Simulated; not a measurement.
# Cu2TmSn, PBE: a self-consistent calculation at fixed positions

Program: an electronic-structure code (development build), plane waves with its own PAW datasets. The cell is a known structure type with other elements put in, then strained and with its atoms displaced. It was generated, and needn't be a real material.

## Input

Lengths are in Å, energies in eV and positions fractional. Keys for the starting density, mixing and convergence are left out.

```yaml
crystal:
  lattice:
    - [-0.002334, 3.248862, 3.255831]
    - [3.259657, -0.002363, 3.255859]
    - [3.255779, 3.245012, 0.001516]
  atoms:
    - { symbol: Cu, position: [0.235181, 0.238975, 0.253005] }
    - { symbol: Cu, position: [0.84167, 0.735367, 0.683438] }
    - { symbol: Tm, position: [0.512988, 0.537761, 0.52511] }
    - { symbol: Sn, position: [0.038462, 0.949193, 0.047305] }
kpoints:
  mp_grid: { grid: [5, 5, 5], shift: [0.0, 0.0, 0.0] }
magnetization:
  spin_polarized: false
scf:
  occupations: { method: fermi_dirac }
  lower_state_search: "off"
hamiltonian:
  pseudopotentials: { kind: paw }
  xc: pbe
basis:
  ecutwfc: 420
```

## Result

- Free energy: -32186.2279 eV per cell, -8046.5570 eV per atom (its zero depends on the PAW datasets)
- Energy extrapolated to zero smearing: -32186.0357 eV per cell
- Valence electrons: 75
- k-points at the start of the run: 63
- Spin: not polarised

Electrons near each atom are the smooth valence density's integral over a sphere (radii in Å: Cu 1.40, Tm 1.40, Sn 1.40). The spheres may overlap, only waves up to 11 Å⁻¹ are summed, and the values aren't ionic charges.

| Atom | Electrons |
|---|---|
| Cu 1 | 18.54 |
| Cu 2 | 18.64 |
| Tm 3 | 21.07 |
| Sn 4 | 12.45 |

Long-wave Fourier components of the smooth valence density, as its integral over the cell times exp(-iG·r), in electrons:

| h k l | d, Å | Re | Im |
|---|---|---|---|
| 0 1 0 | 3.760 | -8.34 | 7.20 |
| 1 0 0 | 3.760 | 1.92 | -3.39 |
| 1 1 1 | 3.756 | -9.57 | 5.90 |
| 0 0 1 | 3.754 | -15.0 | -1.42 |
| 0 1 1 | 3.259 | -4.27 | -14.4 |
| 1 1 0 | 3.255 | -3.88 | 0.08 |
| 1 0 1 | 3.248 | -6.44 | -7.15 |
| 1 2 1 | 2.304 | 41.0 | -4.99 |
| 1 -1 0 | 2.303 | 40.6 | -8.76 |
| 1 0 -1 | 2.303 | 38.6 | -7.81 |
| 2 1 1 | 2.300 | 38.9 | -14.3 |
| 0 1 -1 | 2.299 | 42.5 | -0.42 |
| 1 1 2 | 2.298 | 40.2 | -4.89 |
| 0 2 1 | 1.966 | 0.59 | 10.4 |

This state isn't known to be the ground state.
